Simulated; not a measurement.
# C2Sb4, PBEsol: a self-consistent calculation at fixed positions

Program: an electronic-structure code (development build), plane waves with its own PAW datasets. The cell is a known structure type with other elements put in, at an estimated volume. It was generated, and needn't be a real material.

## Input

Lengths are in Å, energies in eV and positions fractional. Keys for the starting density, mixing and convergence are left out.

```yaml
crystal:
  lattice:
    - [5.692413, 0.0, 0.0]
    - [0.0, 6.419051, 0.0]
    - [0.0, 0.0, 3.071819]
  atoms:
    - { symbol: C, position: [0.0, 0.0, 0.0] }
    - { symbol: C, position: [0.5, 0.5, 0.5] }
    - { symbol: Sb, position: [0.18045, 0.35889, 0.0] }
    - { symbol: Sb, position: [0.81955, 0.64111, 0.0] }
    - { symbol: Sb, position: [0.68045, 0.14111, 0.5] }
    - { symbol: Sb, position: [0.31955, 0.85889, 0.5] }
kpoints:
  mp_grid: { grid: [3, 3, 6], shift: [0.5, 0.0, 0.0] }
magnetization:
  spin_polarized: false
scf:
  occupations: { method: cold, width: 0.1325 }
  lower_state_search: "off"
hamiltonian:
  pseudopotentials: { kind: paw }
  xc: pbesol
basis:
  ecutwfc: 420
```

## Result

- Free energy: -26117.2568 eV per cell, -4352.8761 eV per atom (its zero depends on the PAW datasets)
- Energy extrapolated to zero smearing: -26117.2563 eV per cell
- Valence electrons: 68
- k-points at the start of the run: 16
- Spin: not polarised

Electrons near each atom are the smooth valence density's integral over a sphere (radii in Å: C 1.06, Sb 1.40). The spheres may overlap, only waves up to 11 Å⁻¹ are summed, and the values aren't ionic charges.

| Atom | Electrons |
|---|---|
| C 1 | 3.36 |
| C 2 | 3.36 |
| Sb 3 | 13.10 |
| Sb 4 | 13.10 |
| Sb 5 | 13.10 |
| Sb 6 | 13.10 |

Long-wave Fourier components of the smooth valence density, as its integral over the cell times exp(-iG·r), in electrons:

| h k l | d, Å | Re | Im |
|---|---|---|---|
| 1 1 0 | 4.259 | -5.81 | 0.00 |
| 1 -1 0 | 4.259 | -5.81 | 0.00 |
| 0 2 0 | 3.209 | -2.55 | 0.00 |
| 2 0 0 | 2.846 | -17.3 | 0.00 |
| 1 2 0 | 2.796 | 29.5 | 0.00 |
| 1 -2 0 | 2.796 | -29.5 | 0.00 |
| 0 1 1 | 2.771 | -16.8 | 0.00 |
| 0 1 -1 | 2.771 | -16.8 | 0.00 |
| 1 0 1 | 2.703 | 17.6 | 0.00 |
| 1 0 -1 | 2.703 | 17.6 | 0.00 |
| 2 1 0 | 2.602 | -18.5 | 0.00 |
| 2 -1 0 | 2.602 | 18.5 | 0.00 |
| 1 1 1 | 2.491 | -20.9 | 0.00 |
| 1 1 -1 | 2.491 | -20.9 | 0.00 |

This state isn't known to be the ground state.
